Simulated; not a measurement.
# PtCu3, r2SCAN: a self-consistent calculation at fixed positions

Program: an electronic-structure code (development build), plane waves with its own PAW datasets. The cell matches entry 5910117 of the Crystallography Open Database, at 0.995 times its volume per atom.

## Input

Lengths are in Å, energies in eV and positions fractional. Keys for the starting density, mixing and convergence are left out.

```yaml
crystal:
  lattice:
    - [3.704002, 0.0, 0.0]
    - [0.0, 3.704002, 0.0]
    - [0.0, 0.0, 3.704002]
  atoms:
    - { symbol: Pt, position: [0.0, 0.0, 0.0] }
    - { symbol: Cu, position: [0.0, 0.5, 0.5] }
    - { symbol: Cu, position: [0.5, 0.0, 0.5] }
    - { symbol: Cu, position: [0.5, 0.5, 0.0] }
kpoints:
  mp_grid: { grid: [5, 5, 5], shift: [0.0, 0.0, 0.0] }
magnetization:
  spin_polarized: false
scf:
  occupations: { method: fermi_dirac, width: 0.013 }
  lower_state_search: "off"
hamiltonian:
  pseudopotentials: { kind: paw }
  xc: r2scan
basis:
  ecutwfc: 500
```

## Result

- Free energy: -32431.1309 eV per cell, -8107.7827 eV per atom (its zero depends on the PAW datasets)
- Energy extrapolated to zero smearing: -32431.1297 eV per cell
- Valence electrons: 75
- k-points at the start of the run: 10
- Spin: not polarised

Electrons near each atom are the smooth valence density's integral over a sphere (radii in Å: Pt 1.40, Cu 1.40). The spheres may overlap, only waves up to 11 Å⁻¹ are summed, and the values aren't ionic charges.

| Atom | Electrons |
|---|---|
| Pt 1 | 17.11 |
| Cu 2 | 18.81 |
| Cu 3 | 18.81 |
| Cu 4 | 18.81 |

Long-wave Fourier components of the smooth valence density, as its integral over the cell times exp(-iG·r), in electrons:

| h k l | d, Å | Re | Im |
|---|---|---|---|
| 0 0 1 | 3.704 | -2.98 | 0.00 |
| 0 1 0 | 3.704 | -2.98 | 0.00 |
| 1 0 0 | 3.704 | -2.98 | 0.00 |
| 0 1 1 | 2.619 | -4.20 | 0.00 |
| 0 1 -1 | 2.619 | -4.20 | 0.00 |
| 1 0 1 | 2.619 | -4.20 | 0.00 |
| 1 0 -1 | 2.619 | -4.20 | 0.00 |
| 1 1 0 | 2.619 | -4.20 | 0.00 |
| 1 -1 0 | 2.619 | -4.20 | 0.00 |
| 1 1 1 | 2.139 | 43.1 | 0.00 |
| 1 1 -1 | 2.139 | 43.1 | 0.00 |
| 1 -1 1 | 2.139 | 43.1 | 0.00 |
| 1 -1 -1 | 2.139 | 43.1 | 0.00 |
| 0 0 2 | 1.852 | 37.6 | 0.00 |

This state isn't known to be the ground state.
